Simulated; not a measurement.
# ScSi2, a composed functional: a self-consistent calculation at fixed positions

Program: an electronic-structure code (development build), plane waves with its own PAW datasets. The cell is a known structure type with other elements put in, at an estimated volume. It was generated, and needn't be a real material.

## Input

Lengths are in Å, energies in eV and positions fractional. Keys for the starting density, mixing and convergence are left out.

```yaml
crystal:
  lattice:
    - [0.0, 3.344024, 0.0]
    - [3.344024, 0.0, 0.0]
    - [1.672012, 1.672012, -4.101948]
  atoms:
    - { symbol: Sc, position: [0.0, 0.0, 0.0] }
    - { symbol: Si, position: [0.333, 0.333, 0.334] }
    - { symbol: Si, position: [0.667, 0.667, 0.666] }
kpoints:
  mp_grid: { grid: [6, 6, 5], shift: [0.0, 0.0, 0.5] }
magnetization:
  spin_polarized: false
scf:
  occupations: { method: fermi_dirac }
  lower_state_search: "off"
hamiltonian:
  pseudopotentials: { kind: paw }
  xc: { exchange: { rpbe: 0.14, rpw86: 0.86 }, correlation: pbe }
basis:
  ecutwfc: 420
```

## Result

- Free energy: -3446.3438 eV per cell, -1148.7813 eV per atom (its zero depends on the PAW datasets)
- Energy extrapolated to zero smearing: -3446.2818 eV per cell
- Valence electrons: 19
- k-points at the start of the run: 55
- Spin: not polarised

Electrons near each atom are the smooth valence density's integral over a sphere (radii in Å: Sc 1.40, Si 1.40). The spheres may overlap, only waves up to 11 Å⁻¹ are summed, and the values aren't ionic charges.

| Atom | Electrons |
|---|---|
| Sc 1 | 9.96 |
| Si 2 | 3.43 |
| Si 3 | 3.43 |

Long-wave Fourier components of the smooth valence density, as its integral over the cell times exp(-iG·r), in electrons:

| h k l | d, Å | Re | Im |
|---|---|---|---|
| 0 0 1 | 4.102 | 5.91 | 0.00 |
| 0 1 0 | 3.097 | 5.39 | 0.00 |
| 0 1 1 | 3.097 | 5.39 | 0.00 |
| 1 0 0 | 3.097 | 5.39 | 0.00 |
| 1 0 1 | 3.097 | 5.39 | 0.00 |
| 1 1 1 | 2.365 | 5.76 | 0.00 |
| 1 -1 0 | 2.365 | 5.75 | 0.00 |
| 0 1 2 | 2.117 | 4.62 | 0.00 |
| 0 1 -1 | 2.117 | 4.62 | 0.00 |
| 1 0 2 | 2.117 | 4.62 | 0.00 |
| 1 0 -1 | 2.117 | 4.62 | 0.00 |
| 0 0 2 | 2.051 | 4.10 | 0.00 |
| 1 1 0 | 2.049 | 4.17 | 0.00 |
| 1 1 2 | 2.049 | 4.17 | 0.00 |

This state isn't known to be the ground state.
